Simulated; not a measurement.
# C2O2NH5, r2SCAN: a self-consistent calculation at fixed positions

Program: an electronic-structure code (development build), plane waves with its own PAW datasets. The system is an isolated atom, molecule or cluster in a periodic box.

## Input

Lengths are in Å, energies in eV and positions fractional. Keys for the starting density, mixing and convergence are left out.

```yaml
crystal:
  lattice:
    - [13.359769, 0.0, 0.0]
    - [0.0, 11.492255, 0.0]
    - [0.0, 0.0, 13.343135]
  atoms:
    - { symbol: C, position: [0.558077473, 0.521250166, 0.42693805] }
    - { symbol: O, position: [0.497737797, 0.42572424, 0.406283871] }
    - { symbol: "N", position: [0.422363869, 0.422943006, 0.473964814] }
    - { symbol: C, position: [0.460333326, 0.507158651, 0.559940844] }
    - { symbol: O, position: [0.539316494, 0.56312334, 0.519494295] }
    - { symbol: H, position: [0.537262938, 0.577056994, 0.364274872] }
    - { symbol: H, position: [0.636178684, 0.503236537, 0.411605764] }
    - { symbol: H, position: [0.363821316, 0.450265525, 0.457010724] }
    - { symbol: H, position: [0.404057289, 0.564273755, 0.582024535] }
    - { symbol: H, position: [0.477805064, 0.451736242, 0.635725128] }
kpoints:
  mp_grid: { grid: [1, 1, 1], shift: [0.0, 0.0, 0.0] }
magnetization:
  spin_polarized: false
scf:
  occupations: { method: fermi_dirac }
  lower_state_search: "off"
hamiltonian:
  pseudopotentials: { kind: paw }
  xc: r2scan
basis:
  ecutwfc: 500
```

## Result

- Free energy: -2100.0162 eV per cell, -210.0016 eV per atom (its zero depends on the PAW datasets)
- Energy extrapolated to zero smearing: -2100.0162 eV per cell
- Valence electrons: 30
- k-points at the start of the run: 1
- Spin: not polarised

Electrons near each atom are the smooth valence density's integral over a sphere (radii in Å: C 1.06, O 0.95, N 1.02, H 0.66). The spheres may overlap, only waves up to 11 Å⁻¹ are summed, and the values aren't ionic charges.

| Atom | Electrons |
|---|---|
| C 1 | 5.24 |
| O 2 | 6.09 |
| N 3 | 5.70 |
| C 4 | 4.83 |
| O 5 | 6.15 |
| H 6 | 0.91 |
| H 7 | 0.91 |
| H 8 | 1.30 |
| H 9 | 0.96 |
| H 10 | 0.76 |

Long-wave Fourier components of the smooth valence density, as its integral over the cell times exp(-iG·r), in electrons:

| h k l | d, Å | Re | Im |
|---|---|---|---|
| 1 0 0 | 13.360 | -27.4 | -0.92 |
| 0 0 1 | 13.343 | -26.6 | -3.95 |
| 0 1 0 | 11.492 | -27.0 | -1.82 |
| 1 0 1 | 9.441 | 25.3 | 4.55 |
| 1 0 -1 | 9.441 | 23.2 | -2.60 |
| 1 1 0 | 8.712 | 22.7 | 2.27 |
| 1 -1 0 | 8.712 | 26.7 | -0.94 |
| 0 1 1 | 8.708 | 22.2 | 4.87 |
| 0 1 -1 | 8.708 | 25.6 | -1.94 |
| 1 1 1 | 7.295 | -19.4 | -4.65 |
| 1 1 -1 | 7.295 | -20.5 | 0.68 |
| 1 -1 1 | 7.295 | -26.3 | -2.93 |
| 1 -1 -1 | 7.295 | -21.1 | 3.98 |
| 2 0 0 | 6.680 | 20.8 | 1.28 |

This state isn't known to be the ground state.
